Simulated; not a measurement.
# BiNaF6, a composed functional: a self-consistent calculation at fixed positions

Program: an electronic-structure code (development build), plane waves with its own PAW datasets. The cell is strained, with displaced atoms. It was generated, and needn't be a real material.

## Input

Lengths are in Å, energies in eV and positions fractional. Keys for the starting density, mixing and convergence are left out.

```yaml
crystal:
  lattice:
    - [5.64372, 0.015356, -0.017749]
    - [-2.808562, 4.873618, 0.00872]
    - [-0.025269, -3.254359, 5.215302]
  atoms:
    - { symbol: Bi, position: [0.037795, 0.04103, 0.022954] }
    - { symbol: Na, position: [0.513459, 0.00928, 0.50205] }
    - { symbol: F, position: [0.380188, 0.199111, 0.261183] }
    - { symbol: F, position: [0.026379, 0.451738, 0.259837] }
    - { symbol: F, position: [0.834774, 0.828822, 0.225026] }
    - { symbol: F, position: [0.595205, 0.78505, 0.778335] }
    - { symbol: F, position: [0.975728, 0.606194, 0.74983] }
    - { symbol: F, position: [0.21414, 0.19978, 0.73942] }
kpoints:
  mp_grid: { grid: [4, 4, 4], shift: [0.0, 0.5, 0.5] }
magnetization:
  spin_polarized: false
scf:
  occupations: { method: fermi_dirac }
  lower_state_search: "off"
hamiltonian:
  pseudopotentials: { kind: paw }
  xc: { exchange: b88, correlation: pbe }
basis:
  ecutwfc: 420
```

## Result

- Free energy: -18787.6948 eV per cell, -2348.4618 eV per atom (its zero depends on the PAW datasets)
- Energy extrapolated to zero smearing: -18787.6944 eV per cell
- Valence electrons: 66
- k-points at the start of the run: 32
- Spin: not polarised

Electrons near each atom are the smooth valence density's integral over a sphere (radii in Å: Bi 1.40, Na 1.40, F 0.96). The spheres may overlap, only waves up to 11 Å⁻¹ are summed, and the values aren't ionic charges.

| Atom | Electrons |
|---|---|
| Bi 1 | 12.88 |
| Na 2 | 8.10 |
| F 3 | 6.71 |
| F 4 | 6.61 |
| F 5 | 6.66 |
| F 6 | 6.59 |
| F 7 | 6.64 |
| F 8 | 6.57 |

Long-wave Fourier components of the smooth valence density, as the integral over the cell of the density times exp(-iG·r), in electrons:

| h k l | d, Å | Re | Im |
|---|---|---|---|
| 0 0 1 | 5.215 | 4.32 | -1.42 |
| 1 0 0 | 4.667 | 10.3 | -3.40 |
| 1 -1 0 | 4.661 | 10.9 | -2.03 |
| 0 1 -1 | 4.660 | 10.3 | 2.65 |
| 1 0 -1 | 4.161 | 15.0 | 3.07 |
| 0 1 0 | 4.141 | 14.3 | -1.17 |
| 1 -1 1 | 4.127 | 14.7 | 0.78 |
| 1 -1 -1 | 3.059 | 18.7 | 1.44 |
| 0 1 -2 | 3.052 | 17.1 | 0.02 |
| 1 0 1 | 3.048 | 14.9 | -3.58 |
| 1 1 -1 | 2.826 | 3.19 | -2.84 |
| 2 -1 0 | 2.822 | 0.66 | -5.22 |
| 1 -2 1 | 2.812 | -2.80 | -3.59 |
| 1 0 -2 | 2.643 | -5.88 | 4.61 |

This state isn't known to be the ground state.
